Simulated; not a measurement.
# OsAl2, RPBE +U with spin-orbit coupling: a self-consistent calculation at fixed positions

Program: an electronic-structure code (development build), plane waves with its own PAW datasets. The cell is a known structure type with other elements put in, at an estimated volume. It was generated, and needn't be a real material.

## Input

Lengths are in Å, energies in eV and positions fractional. Keys for the starting density, mixing and convergence are left out.

```yaml
crystal:
  lattice:
    - [0.0, 2.930167, 2.930167]
    - [2.930167, 0.0, 2.930167]
    - [2.930167, 2.930167, 0.0]
  atoms:
    - { symbol: Os, position: [0.0, 0.0, 0.0] }
    - { symbol: Al, position: [0.25, 0.25, 0.25] }
    - { symbol: Al, position: [0.75, 0.75, 0.75] }
kpoints:
  mp_grid: { grid: [5, 5, 5], shift: [0.0, 0.0, 0.0] }
magnetization:
  noncollinear: true
  spin_orbit: true
scf:
  occupations: { method: fermi_dirac, width: 0.1103 }
hamiltonian:
  pseudopotentials: { kind: paw_fr }
  xc: rpbe
  hubbard:
    projectors: all-electron-ortho-atomic
    sites: [{ species: Os, l: d, u: 3.94, j: 0.83 }]
    double_counting: amf
basis:
  ecutwfc: 420
```

## Result

- Free energy: -12508.3493 eV per cell, -4169.4498 eV per atom (its zero depends on the PAW datasets)
- Energy extrapolated to zero smearing: -12508.3174 eV per cell
- Valence electrons: 22
- k-points at the start of the run: 10
- Spin: spinor wavefunctions, with every site's spin moment under 0.01 μB

Electrons near each atom are the smooth valence density's integral over a sphere (radii in Å: Os 1.40, Al 1.40). The spheres may overlap, only waves up to 11 Å⁻¹ are summed, and the values aren't ionic charges.

| Atom | Electrons |
|---|---|
| Os 1 | 15.17 |
| Al 2 | 2.44 |
| Al 3 | 2.44 |

Eigenvalues of the Hubbard occupation matrices (spin and orbital together):

- Os 1 5d: 0.69 0.69 0.69 0.69 0.70 0.70 0.84 0.84 0.84 0.84

Long-wave Fourier components of the smooth valence density, as its integral over the cell times exp(-iG·r), in electrons:

| h k l | d, Å | Re | Im |
|---|---|---|---|
| 0 1 0 | 3.384 | 10.2 | 0.00 |
| 1 0 0 | 3.384 | 10.2 | 0.00 |
| 0 0 1 | 3.384 | 10.2 | 0.00 |
| 1 1 1 | 3.384 | 10.2 | 0.00 |
| 0 1 1 | 2.930 | 8.04 | 0.00 |
| 1 0 1 | 2.930 | 8.04 | 0.00 |
| 1 1 0 | 2.930 | 8.04 | 0.00 |
| 0 1 -1 | 2.072 | 5.21 | 0.00 |
| 1 0 -1 | 2.072 | 5.21 | 0.00 |
| 1 1 2 | 2.072 | 5.21 | 0.00 |
| 1 2 1 | 2.072 | 5.21 | 0.00 |
| 1 -1 0 | 2.072 | 5.21 | 0.00 |
| 2 1 1 | 2.072 | 5.21 | 0.00 |
| 0 2 1 | 1.767 | 3.87 | 0.00 |

This state isn't known to be the ground state.
